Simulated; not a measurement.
# P8Eu2, PBE +U: a self-consistent calculation at fixed positions

Program: an electronic-structure code (development build), plane waves with its own PAW datasets. The cell is a known structure type with other elements put in, at an estimated volume. It was generated, and needn't be a real material.

## Input

Lengths are in Å, energies in eV and positions fractional. Keys for the starting density, mixing and convergence are left out.

```yaml
crystal:
  lattice:
    - [4.36339825, 4.36339825, 0.0]
    - [6.54509787, 2.18169962, -5.29136064]
    - [2.18169962, 6.54509787, -5.29136064]
  atoms:
    - { symbol: P, position: [0.25, 0.0, 0.5], spin: 0.0 }
    - { symbol: P, position: [0.75, 0.5, 0.0], spin: 0.0 }
    - { symbol: P, position: [0.25, 0.5, 0.0], spin: 0.0 }
    - { symbol: P, position: [0.75, 0.0, 0.5], spin: 0.0 }
    - { symbol: P, position: [0.26, 0.12, 0.12], spin: 0.0 }
    - { symbol: P, position: [0.76, 0.62, 0.62], spin: 0.0 }
    - { symbol: P, position: [0.24, 0.38, 0.38], spin: 0.0 }
    - { symbol: P, position: [0.74, 0.88, 0.88], spin: 0.0 }
    - { symbol: Eu, position: [0.0, 0.0, 0.0], spin: 7.0 }
    - { symbol: Eu, position: [0.5, 0.5, 0.5], spin: 7.0 }
kpoints:
  mp_grid: { grid: [5, 4, 4], shift: [0.0, 0.5, 0.5] }
magnetization:
  spin_polarized: true
scf:
  occupations: { method: gaussian, width: 0.1511 }
hamiltonian:
  pseudopotentials: { kind: paw }
  xc: pbe
  hubbard:
    projectors: all-electron-ortho-atomic
    sites: [{ species: Eu, l: f, u: 6.14, j: 0.49 }]
basis:
  ecutwfc: 420
```

## Result

- Free energy: -23577.1373 eV per cell, -2357.7137 eV per atom (its zero depends on the PAW datasets)
- Energy extrapolated to zero smearing: -23577.0887 eV per cell
- Valence electrons: 74
- k-points at the start of the run: 26
- Spin: collinear
- Total spin moment of the cell: about 14.6 μB

Electrons near each atom are the smooth valence density's integral over a sphere (radii in Å: P 1.39, Eu 1.40). The spheres may overlap, only waves up to 11 Å⁻¹ are summed, and the values aren't ionic charges. The spin moments are the program's own, from other spheres that don't overlap.

| Atom | Electrons | Spin moment, μB |
|---|---|---|
| P 1 | 4.31 | 0.02 |
| P 2 | 4.31 | 0.02 |
| P 3 | 4.31 | 0.02 |
| P 4 | 4.31 | 0.02 |
| P 5 | 4.39 | 0.02 |
| P 6 | 4.39 | 0.02 |
| P 7 | 4.39 | 0.02 |
| P 8 | 4.39 | 0.02 |
| Eu 9 | 14.82 | 6.96 |
| Eu 10 | 14.82 | 6.96 |

Long-wave Fourier components of the smooth valence density, as its integral over the cell times exp(-iG·r), in electrons:

| h k l | d, Å | Re | Im |
|---|---|---|---|
| 0 1 1 | 5.291 | 14.0 | 0.00 |
| 1 0 1 | 4.034 | 15.9 | 0.00 |
| 1 1 0 | 4.034 | 15.9 | 0.00 |
| 1 1 2 | 4.034 | 15.9 | 0.00 |
| 1 2 1 | 4.034 | 15.9 | 0.00 |
| 0 1 -1 | 3.085 | 20.0 | 0.00 |
| 2 2 2 | 3.085 | 20.0 | 0.00 |
| 1 0 -1 | 2.743 | 21.4 | 0.00 |
| 1 -1 0 | 2.743 | 21.4 | 0.00 |
| 1 2 3 | 2.743 | 21.4 | 0.00 |
| 1 3 2 | 2.743 | 21.4 | 0.00 |
| 2 1 1 | 2.665 | 22.9 | 0.00 |
| 0 0 2 | 2.665 | 22.9 | 0.00 |
| 0 2 0 | 2.665 | 22.9 | 0.00 |

This state isn't known to be the ground state.
